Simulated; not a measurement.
# CsTb, LDA: a self-consistent calculation at fixed positions

Program: an electronic-structure code (development build), plane waves with its own PAW datasets. The cell is a known structure type with other elements put in, at an estimated volume. It was generated, and needn't be a real material.

## Input

Lengths are in Å, energies in eV and positions fractional. Keys for the starting density, mixing and convergence are left out.

```yaml
crystal:
  lattice:
    - [0.0, 3.400203, 3.400203]
    - [3.400203, 0.0, 3.400203]
    - [3.400203, 3.400203, 0.0]
  atoms:
    - { symbol: Cs, position: [0.0, 0.0, 0.0] }
    - { symbol: Tb, position: [0.5, 0.5, 0.5] }
kpoints:
  mp_grid: { grid: [5, 5, 5], shift: [0.0, 0.0, 0.0] }
magnetization:
  spin_polarized: false
scf:
  occupations: { method: fermi_dirac, width: 0.0185 }
  lower_state_search: "off"
hamiltonian:
  pseudopotentials: { kind: paw }
  xc: lda
basis:
  ecutwfc: 420
```

## Result

- Free energy: -15231.4605 eV per cell, -7615.7302 eV per atom (its zero depends on the PAW datasets)
- Energy extrapolated to zero smearing: -15231.4135 eV per cell
- Valence electrons: 28
- k-points at the start of the run: 10
- Spin: not polarised

Electrons near each atom are the smooth valence density's integral over a sphere (radii in Å: Cs 1.40, Tb 1.40). The spheres may overlap, only waves up to 11 Å⁻¹ are summed, and the values aren't ionic charges.

| Atom | Electrons |
|---|---|
| Cs 1 | 6.74 |
| Tb 2 | 16.92 |

Long-wave Fourier components of the smooth valence density, as its integral over the cell times exp(-iG·r), in electrons:

| h k l | d, Å | Re | Im |
|---|---|---|---|
| 0 0 1 | 3.926 | -9.31 | 0.00 |
| 0 1 0 | 3.926 | -9.31 | 0.00 |
| 1 0 0 | 3.926 | -9.31 | 0.00 |
| 1 1 1 | 3.926 | -9.31 | 0.00 |
| 0 1 1 | 3.400 | 16.3 | 0.00 |
| 1 0 1 | 3.400 | 16.3 | 0.00 |
| 1 1 0 | 3.400 | 16.3 | 0.00 |
| 0 1 -1 | 2.404 | 11.4 | 0.00 |
| 1 0 -1 | 2.404 | 11.4 | 0.00 |
| 1 1 2 | 2.404 | 11.4 | 0.00 |
| 1 2 1 | 2.404 | 11.4 | 0.00 |
| 1 -1 0 | 2.404 | 11.4 | 0.00 |
| 2 1 1 | 2.404 | 11.4 | 0.00 |
| 0 1 2 | 2.050 | -7.36 | 0.00 |

This state isn't known to be the ground state.
